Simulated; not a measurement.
# Br4Be2, B3LYP: a self-consistent calculation at fixed positions

Program: an electronic-structure code (development build), plane waves with its own PAW datasets. The cell is strained, with displaced atoms. It was generated, and needn't be a real material.

## Input

Lengths are in Å, energies in eV and positions fractional. Keys for the starting density, mixing and convergence are left out.

```yaml
crystal:
  lattice:
    - [-0.029611, -0.012424, 5.453169]
    - [5.534212, -0.002141, -0.02975]
    - [2.779911, 5.170588, -2.753121]
  atoms:
    - { symbol: Br, position: [0.118795, 0.094739, 0.238396] }
    - { symbol: Br, position: [0.891351, 0.902864, 0.771498] }
    - { symbol: Br, position: [0.376471, 0.327427, 0.767249] }
    - { symbol: Br, position: [0.619547, 0.682217, 0.222312] }
    - { symbol: Be, position: [0.254417, 0.988481, 0.002811] }
    - { symbol: Be, position: [0.747693, 0.002894, 0.991135] }
kpoints:
  mp_grid: { grid: [2, 2, 2], shift: [0, 0, 0] }
magnetization:
  spin_polarized: false
scf:
  occupations: { method: fermi_dirac }
hamiltonian:
  pseudopotentials: { kind: paw }
  xc: b3lyp
basis:
  ecutwfc: 420
```

## Result

The hybrid ran on the mesh above. Its free energy and density were then corrected to a 4×4×4 mesh, by adding the change that a BLYP run showed between the two meshes.

- Free energy: -11369.4780 eV per cell, -1894.9130 eV per atom (its zero depends on the PAW datasets)
- Valence electrons: 32
- k-points at the start of the run: 8
- Spin: not polarised

Electrons near each atom are the smooth valence density's integral over a sphere (radii in Å: Br 1.40, Be 1.31). The spheres may overlap, only waves up to 11 Å⁻¹ are summed, and the values aren't ionic charges.

| Atom | Electrons |
|---|---|
| Br 1 | 6.19 |
| Br 2 | 6.24 |
| Br 3 | 6.22 |
| Br 4 | 6.25 |
| Be 5 | 2.39 |
| Be 6 | 2.34 |

Long-wave Fourier components of the smooth valence density, as its integral over the cell times exp(-iG·r), in electrons:

| h k l | d, Å | Re | Im |
|---|---|---|---|
| 0 0 1 | 5.165 | 5.01 | 0.05 |
| 0 1 0 | 4.880 | 6.10 | 0.23 |
| 0 1 1 | 4.877 | 5.74 | 0.21 |
| 1 0 -1 | 4.831 | -0.53 | 0.17 |
| 1 0 0 | 4.813 | 0.28 | -0.35 |
| 1 -1 -1 | 3.905 | -0.01 | -0.03 |
| 1 1 0 | 3.863 | -0.39 | -0.01 |
| 1 -1 -2 | 3.119 | -12.0 | 0.00 |
| 1 -1 0 | 3.111 | 11.8 | 0.01 |
| 1 1 -1 | 3.099 | 11.5 | -0.24 |
| 1 1 1 | 3.088 | -11.6 | 0.22 |
| 0 1 -1 | 2.925 | -0.84 | 0.49 |
| 0 1 2 | 2.923 | -0.58 | 0.49 |
| 1 0 -2 | 2.918 | -0.53 | -0.26 |

This state isn't known to be the ground state.
